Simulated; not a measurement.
# WOCl4, a composed functional: a self-consistent calculation at fixed positions

Program: an electronic-structure code (development build), plane waves with its own PAW datasets. The cell is strained, with displaced atoms. It was generated, and needn't be a real material.

## Input

Lengths are in Å, energies in eV and positions fractional. Keys for the starting density, mixing and convergence are left out.

```yaml
crystal:
  lattice:
    - [-0.006033, 0.004727, 4.09666]
    - [4.326897, -4.285747, 2.036911]
    - [4.353031, 4.305848, -2.049717]
  atoms:
    - { symbol: W, position: [0.016459, 0.989302, 0.002685] }
    - { symbol: O, position: [0.545903, 0.00517, 0.003984] }
    - { symbol: Cl, position: [0.341849, 0.805664, 0.327015] }
    - { symbol: Cl, position: [0.132135, 0.675756, 0.808511] }
    - { symbol: Cl, position: [0.802304, 0.191634, 0.664007] }
    - { symbol: Cl, position: [0.994362, 0.332537, 0.191151] }
kpoints:
  mp_grid: { grid: [5, 3, 3], shift: [0.0, 0.0, 0.5] }
magnetization:
  spin_polarized: false
scf:
  occupations: { method: fermi_dirac }
  lower_state_search: "off"
hamiltonian:
  pseudopotentials: { kind: paw }
  xc: { exchange: r2scan, correlation: pbe }
basis:
  ecutwfc: 500
```

## Result

- Free energy: -15303.2552 eV per cell, -2550.5425 eV per atom (its zero depends on the PAW datasets)
- Energy extrapolated to zero smearing: -15303.2552 eV per cell
- Valence electrons: 48
- k-points at the start of the run: 23
- Spin: not polarised

Electrons near each atom are the smooth valence density's integral over a sphere (radii in Å: W 1.40, O 0.95, Cl 1.28). The spheres may overlap, only waves up to 11 Å⁻¹ are summed, and the values aren't ionic charges.

| Atom | Electrons |
|---|---|
| W 1 | 12.36 |
| O 2 | 5.66 |
| Cl 3 | 6.24 |
| Cl 4 | 6.25 |
| Cl 5 | 6.20 |
| Cl 6 | 6.20 |

Long-wave Fourier components of the smooth valence density, as the integral over the cell of the density times exp(-iG·r), in electrons:

| h k l | d, Å | Re | Im |
|---|---|---|---|
| 0 0 1 | 6.122 | 15.5 | -0.50 |
| 0 1 0 | 6.094 | 15.5 | 0.65 |
| 0 1 1 | 4.340 | 11.2 | 0.74 |
| 0 1 -1 | 4.298 | 11.3 | 0.77 |
| 1 0 -1 | 3.709 | 10.6 | -2.99 |
| 1 0 0 | 3.701 | 10.3 | -2.05 |
| 1 1 0 | 3.700 | 10.5 | -1.88 |
| 1 1 -1 | 3.695 | 10.9 | -1.91 |
| 0 0 2 | 3.061 | 2.55 | -0.73 |
| 0 2 0 | 3.047 | 2.17 | 0.85 |
| 1 0 -2 | 2.820 | -7.33 | 5.27 |
| 1 -1 -1 | 2.817 | 1.05 | -0.05 |
| 1 1 1 | 2.815 | -7.64 | 5.68 |
| 1 0 1 | 2.810 | 1.92 | 0.94 |

This state isn't known to be the ground state.
